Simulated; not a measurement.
# Ni4As4, PBE: a self-consistent calculation at fixed positions

Program: an electronic-structure code (development build), plane waves with its own PAW datasets. The cell is a known structure type with other elements put in, then strained and with its atoms displaced. It was generated, and needn't be a real material.

## Input

Lengths are in Å, energies in eV and positions fractional. Keys for the starting density, mixing and convergence are left out.

```yaml
crystal:
  lattice:
    - [4.586108, -0.071581, -0.024686]
    - [-0.071581, 4.738972, 0.005257]
    - [-0.024686, 0.005257, 4.586257]
  atoms:
    - { symbol: Ni, position: [0.116903, 0.12193, 0.190654] }
    - { symbol: Ni, position: [0.376531, 0.846639, 0.619484] }
    - { symbol: Ni, position: [0.634873, 0.39952, 0.852466] }
    - { symbol: Ni, position: [0.88746, 0.680076, 0.410322] }
    - { symbol: As, position: [0.850684, 0.853551, 0.803605] }
    - { symbol: As, position: [0.684929, 0.126225, 0.346298] }
    - { symbol: As, position: [0.373768, 0.690077, 0.120137] }
    - { symbol: As, position: [0.169972, 0.306842, 0.626054] }
kpoints:
  mp_grid: { grid: [4, 4, 4], shift: [0.5, 0.0, 0.5] }
magnetization:
  spin_polarized: false
scf:
  occupations: { method: fermi_dirac }
  lower_state_search: "off"
hamiltonian:
  pseudopotentials: { kind: paw }
  xc: pbe
basis:
  ecutwfc: 420
```

## Result

- Free energy: -42780.5426 eV per cell, -5347.5678 eV per atom (its zero depends on the PAW datasets)
- Energy extrapolated to zero smearing: -42780.4744 eV per cell
- Valence electrons: 132
- k-points at the start of the run: 32
- Spin: not polarised

Electrons near each atom are the smooth valence density's integral over a sphere (radii in Å: Ni 1.38, As 1.40). The spheres may overlap, only waves up to 11 Å⁻¹ are summed, and the values aren't ionic charges.

| Atom | Electrons |
|---|---|
| Ni 1 | 18.32 |
| Ni 2 | 18.30 |
| Ni 3 | 18.01 |
| Ni 4 | 18.42 |
| As 5 | 14.88 |
| As 6 | 14.70 |
| As 7 | 14.44 |
| As 8 | 14.51 |

Long-wave Fourier components of the smooth valence density, as the integral over the cell of the density times exp(-iG·r), in electrons:

| h k l | d, Å | Re | Im |
|---|---|---|---|
| 0 1 0 | 4.737 | 8.28 | 8.01 |
| 0 0 1 | 4.586 | -12.3 | 2.09 |
| 1 0 0 | 4.584 | 1.68 | 2.12 |
| 1 -1 0 | 3.346 | 8.78 | -2.95 |
| 0 1 1 | 3.298 | -10.3 | -16.8 |
| 0 1 -1 | 3.292 | -2.40 | 3.25 |
| 1 0 -1 | 3.260 | -3.75 | 12.6 |
| 1 1 0 | 3.245 | 4.55 | -11.0 |
| 1 0 1 | 3.225 | -12.3 | -11.2 |
| 1 -1 -1 | 2.715 | 6.97 | -0.70 |
| 1 -1 1 | 2.691 | 18.6 | 1.92 |
| 1 1 -1 | 2.657 | 27.0 | -4.30 |
| 1 1 1 | 2.641 | 24.7 | -5.94 |
| 0 2 0 | 2.369 | -22.5 | 0.92 |

This state isn't known to be the ground state. Spin polarisation was switched off, and a magnetic state may lie much lower.
